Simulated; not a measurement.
# Pt4Cl3Ga2, a composed functional: a self-consistent calculation at fixed positions

Program: an electronic-structure code (development build), plane waves with its own PAW datasets. The cell is a known structure type with other elements put in, then strained and with its atoms displaced. It was generated, and needn't be a real material.

## Input

Lengths are in Å, energies in eV and positions fractional. Keys for the starting density, mixing and convergence are left out.

```yaml
crystal:
  lattice:
    - [-10.305842, -0.015572, -0.010865]
    - [0.004468, 0.041465, 4.311793]
    - [-0.670379, 4.114969, 2.195648]
  atoms:
    - { symbol: Pt, position: [0.916779, 0.343243, 0.328707] }
    - { symbol: Pt, position: [0.092931, 0.624351, 0.746976] }
    - { symbol: Cl, position: [0.620646, 0.387766, 0.261227] }
    - { symbol: Cl, position: [0.377051, 0.65843, 0.739521] }
    - { symbol: Ga, position: [0.330431, 0.2369, 0.568222] }
    - { symbol: Ga, position: [0.66942, 0.814729, 0.441296] }
    - { symbol: Cl, position: [0.006263, 0.99169, 0.974798] }
    - { symbol: Pt, position: [0.735158, 0.11773, 0.83747] }
    - { symbol: Pt, position: [0.260663, 0.936396, 0.137057] }
kpoints:
  mp_grid: { grid: [2, 5, 5], shift: [0.0, 0.5, 0.0] }
magnetization:
  spin_polarized: false
scf:
  occupations: { method: cold, width: 0.016 }
  lower_state_search: "off"
hamiltonian:
  pseudopotentials: { kind: paw }
  xc:
    exchange: { pbe: { weight: 1.0, kappa: 0.894, mu: 0.2555 } }
    correlation: lyp
basis:
  ecutwfc: 420
```

## Result

- Free energy: -61135.8708 eV per cell, -6792.8745 eV per atom (its zero depends on the PAW datasets)
- Energy extrapolated to zero smearing: -61135.8707 eV per cell
- Valence electrons: 119
- k-points at the start of the run: 26
- Spin: not polarised

Electrons near each atom are the smooth valence density's integral over a sphere (radii in Å: Pt 1.40, Cl 1.28, Ga 1.40). The spheres may overlap, only waves up to 11 Å⁻¹ are summed, and the values aren't ionic charges.

| Atom | Electrons |
|---|---|
| Pt 1 | 16.78 |
| Pt 2 | 16.82 |
| Cl 3 | 6.30 |
| Cl 4 | 6.31 |
| Ga 5 | 12.13 |
| Ga 6 | 12.02 |
| Cl 7 | 6.26 |
| Pt 8 | 16.86 |
| Pt 9 | 16.85 |

Long-wave Fourier components of the smooth valence density, as its integral over the cell times exp(-iG·r), in electrons:

| h k l | d, Å | Re | Im |
|---|---|---|---|
| 1 0 0 | 10.172 | 11.5 | -1.25 |
| 2 0 0 | 5.086 | -22.1 | -1.98 |
| 0 0 1 | 4.095 | -5.80 | 4.19 |
| 1 0 1 | 4.029 | 12.4 | -4.16 |
| 0 1 1 | 3.846 | 10.2 | 1.17 |
| 0 1 0 | 3.785 | 8.49 | -5.09 |
| 1 1 1 | 3.685 | -14.5 | 2.45 |
| 1 -1 0 | 3.642 | -20.6 | 2.24 |
| 1 0 -1 | 3.603 | 1.91 | -5.83 |
| 1 -1 -1 | 3.516 | -0.43 | -2.67 |
| 2 0 1 | 3.474 | 5.39 | -6.45 |
| 1 1 0 | 3.459 | 1.84 | -0.12 |
| 3 0 0 | 3.391 | 32.0 | 0.12 |
| 2 1 1 | 3.178 | -49.8 | 8.74 |

This state isn't known to be the ground state.
